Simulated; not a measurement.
# Hg4Ba4S8, a composed functional: a self-consistent calculation at fixed positions

Program: an electronic-structure code (development build), plane waves with its own PAW datasets. The cell is a slab in vacuum. It was generated, and needn't be a real material.

## Input

Lengths are in Å, energies in eV and positions fractional. Keys for the starting density, mixing and convergence are left out.

```yaml
crystal:
  lattice:
    - [4.136701, 0.0, 0.0]
    - [-0.044041, 20.40314, 0.0]
    - [0.0, 0.0, 16.821999]
  atoms:
    - { symbol: Hg, position: [0.031888, 0.525359, 0.215292] }
    - { symbol: Hg, position: [0.010447, 0.808606, 0.187066] }
    - { symbol: Hg, position: [0.018251, 0.339505, 0.238647] }
    - { symbol: Hg, position: [0.996963, 0.053241, 0.272858] }
    - { symbol: Ba, position: [0.46753, 0.442161, 0.039635] }
    - { symbol: Ba, position: [0.488497, 0.661644, 0.059663] }
    - { symbol: Ba, position: [0.496034, 0.207718, 0.115937] }
    - { symbol: Ba, position: [0.556449, 0.974471, 0.078081] }
    - { symbol: S, position: [0.967768, 0.54144, 0.030335] }
    - { symbol: S, position: [0.997999, 0.657677, 0.213237] }
    - { symbol: S, position: [0.967811, 0.335123, 0.112399] }
    - { symbol: S, position: [0.99204, 0.963063, 0.236747] }
    - { symbol: S, position: [0.492772, 0.465242, 0.244271] }
    - { symbol: S, position: [0.535643, 0.825871, 0.088489] }
    - { symbol: S, position: [0.993356, 0.093042, 0.067507] }
    - { symbol: S, position: [0.05865, 0.192663, 0.26478] }
kpoints:
  mp_grid: { grid: [4, 1, 1], shift: [0.5, 0.0, 0.0] }
magnetization:
  spin_polarized: false
scf:
  occupations: { method: gaussian, width: 0.0117 }
  lower_state_search: "off"
hamiltonian:
  pseudopotentials: { kind: paw }
  xc: { exchange: rpbe, correlation: pbe }
basis:
  ecutwfc: 420
```

## Result

- Free energy: -86402.5836 eV per cell, -5400.1615 eV per atom (its zero depends on the PAW datasets)
- Energy extrapolated to zero smearing: -86402.5836 eV per cell
- Valence electrons: 168
- k-points at the start of the run: 2
- Spin: not polarised

Electrons near each atom are the smooth valence density's integral over a sphere (radii in Å: Hg 1.40, Ba 1.40, S 1.32). The spheres may overlap, only waves up to 11 Å⁻¹ are summed, and the values aren't ionic charges.

| Atom | Electrons |
|---|---|
| Hg 1 | 18.58 |
| Hg 2 | 18.39 |
| Hg 3 | 18.64 |
| Hg 4 | 18.92 |
| Ba 5 | 7.40 |
| Ba 6 | 7.33 |
| Ba 7 | 7.35 |
| Ba 8 | 7.36 |
| S 9 | 5.33 |
| S 10 | 5.10 |
| S 11 | 5.58 |
| S 12 | 5.96 |
| S 13 | 5.29 |
| S 14 | 5.21 |
| S 15 | 5.23 |
| S 16 | 5.09 |

Long-wave Fourier components of the smooth valence density, as its integral over the cell times exp(-iG·r), in electrons:

| h k l | d, Å | Re | Im |
|---|---|---|---|
| 0 1 0 | 20.403 | -8.53 | -6.76 |
| 0 0 1 | 16.822 | 65.9 | -127 |
| 0 1 1 | 12.979 | -17.8 | 10.0 |
| 0 1 -1 | 12.979 | -1.27 | 3.74 |
| 0 2 0 | 10.202 | 19.0 | 5.53 |
| 0 2 1 | 8.723 | 10.0 | -8.71 |
| 0 2 -1 | 8.723 | -4.50 | 15.4 |
| 0 0 2 | 8.411 | -56.4 | -63.1 |
| 0 1 2 | 7.776 | 9.90 | 17.6 |
| 0 1 -2 | 7.776 | -11.2 | 2.97 |
| 0 3 0 | 6.801 | -3.75 | -13.0 |
| 0 2 2 | 6.490 | 4.80 | 0.14 |
| 0 2 -2 | 6.490 | -16.0 | -16.6 |
| 0 3 1 | 6.305 | -18.5 | 1.60 |

This state isn't known to be the ground state.
